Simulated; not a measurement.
# GaP, r2SCAN: a self-consistent calculation at fixed positions

Program: an electronic-structure code (development build), plane waves with its own PAW datasets. The cell is a known structure type with other elements put in, then strained and with its atoms displaced. It was generated, and needn't be a real material.

## Input

Lengths are in Å, energies in eV and positions fractional. Keys for the starting density, mixing and convergence are left out.

```yaml
crystal:
  lattice:
    - [-0.000138, 2.668165, 2.661451]
    - [2.63247, 0.008386, 2.652927]
    - [2.631167, 2.658338, 0.009689]
  atoms:
    - { symbol: Ga, position: [0.0614, 0.969062, 0.994646] }
    - { symbol: P, position: [0.202022, 0.286142, 0.260207] }
kpoints:
  mp_grid: { grid: [6, 6, 6], shift: [0.0, 0.0, 0.5] }
magnetization:
  spin_polarized: false
scf:
  occupations: { method: fermi_dirac }
  lower_state_search: "off"
hamiltonian:
  pseudopotentials: { kind: paw }
  xc: r2scan
basis:
  ecutwfc: 500
```

## Result

- Free energy: -4549.8312 eV per cell, -2274.9156 eV per atom (its zero depends on the PAW datasets)
- Energy extrapolated to zero smearing: -4549.8310 eV per cell
- Valence electrons: 18
- k-points at the start of the run: 108
- Spin: not polarised

Electrons near each atom are the smooth valence density's integral over a sphere (radii in Å: Ga 1.40, P 1.39). The spheres may overlap, only waves up to 11 Å⁻¹ are summed, and the values aren't ionic charges.

| Atom | Electrons |
|---|---|
| Ga 1 | 12.64 |
| P 2 | 4.96 |

Long-wave Fourier components of the smooth valence density, as its integral over the cell times exp(-iG·r), in electrons:

| h k l | d, Å | Re | Im |
|---|---|---|---|
| 1 0 0 | 3.064 | 9.06 | -5.26 |
| 1 1 1 | 3.064 | 9.06 | 0.52 |
| 0 1 0 | 3.051 | 8.56 | -0.14 |
| 0 0 1 | 3.049 | 9.04 | -1.62 |
| 1 0 1 | 2.659 | 6.65 | -3.24 |
| 1 1 0 | 2.652 | 6.97 | -1.70 |
| 0 1 1 | 2.632 | 6.95 | 2.28 |
| 2 1 1 | 1.884 | 5.84 | -3.42 |
| 0 1 -1 | 1.871 | 6.55 | 1.04 |
| 1 -1 0 | 1.871 | 5.62 | -3.59 |
| 1 1 2 | 1.870 | 6.62 | -0.82 |
| 1 2 1 | 1.869 | 6.61 | 0.23 |
| 1 0 -1 | 1.868 | 6.17 | -2.67 |
| 2 0 1 | 1.605 | 4.25 | -4.07 |

This state isn't known to be the ground state.
